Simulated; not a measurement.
# Rh4Cu2, PBE: a self-consistent calculation at fixed positions

Program: an electronic-structure code (development build), plane waves with its own PAW datasets. The cell is a known structure type with other elements put in, at an estimated volume. It was generated, and needn't be a real material.

## Input

Lengths are in Å, energies in eV and positions fractional. Keys for the starting density, mixing and convergence are left out.

```yaml
crystal:
  lattice:
    - [0.0, 3.386182, 3.386182]
    - [3.386182, 0.0, 3.386182]
    - [3.386182, 3.386182, 0.0]
  atoms:
    - { symbol: Rh, position: [0.625, 0.625, 0.625] }
    - { symbol: Rh, position: [0.125, 0.625, 0.625] }
    - { symbol: Rh, position: [0.625, 0.625, 0.125] }
    - { symbol: Rh, position: [0.625, 0.125, 0.625] }
    - { symbol: Cu, position: [0.0, 0.0, 0.0] }
    - { symbol: Cu, position: [0.25, 0.25, 0.25] }
kpoints:
  mp_grid: { grid: [5, 5, 5], shift: [0.0, 0.0, 0.0] }
magnetization:
  spin_polarized: false
scf:
  occupations: { method: gaussian, width: 0.0735 }
  lower_state_search: "off"
hamiltonian:
  pseudopotentials: { kind: paw }
  xc: pbe
basis:
  ecutwfc: 420
```

## Result

- Free energy: -38857.5719 eV per cell, -6476.2620 eV per atom (its zero depends on the PAW datasets)
- Energy extrapolated to zero smearing: -38857.5538 eV per cell
- Valence electrons: 106
- k-points at the start of the run: 10
- Spin: not polarised

Electrons near each atom are the smooth valence density's integral over a sphere (radii in Å: Rh 1.40, Cu 1.40). The spheres may overlap, only waves up to 11 Å⁻¹ are summed, and the values aren't ionic charges.

| Atom | Electrons |
|---|---|
| Rh 1 | 17.00 |
| Rh 2 | 17.00 |
| Rh 3 | 17.00 |
| Rh 4 | 17.00 |
| Cu 5 | 18.53 |
| Cu 6 | 18.53 |

Long-wave Fourier components of the smooth valence density, as its integral over the cell times exp(-iG·r), in electrons:

| h k l | d, Å | Re | Im |
|---|---|---|---|
| 0 0 1 | 3.910 | -1.96 | 1.96 |
| 0 1 0 | 3.910 | -1.96 | 1.96 |
| 1 0 0 | 3.910 | -1.96 | 1.96 |
| 1 1 1 | 3.910 | -1.96 | -1.96 |
| 0 1 -1 | 2.394 | 25.7 | 0.00 |
| 1 0 -1 | 2.394 | 25.7 | 0.00 |
| 1 1 2 | 2.394 | 25.7 | 0.00 |
| 1 2 1 | 2.394 | 25.7 | 0.00 |
| 1 -1 0 | 2.394 | 25.7 | 0.00 |
| 2 1 1 | 2.394 | 25.7 | 0.00 |
| 0 1 2 | 2.042 | 21.3 | 21.3 |
| 0 2 1 | 2.042 | 21.3 | 21.3 |
| 1 0 2 | 2.042 | 21.3 | 21.3 |
| 1 1 -1 | 2.042 | 21.3 | -21.3 |

This state isn't known to be the ground state.
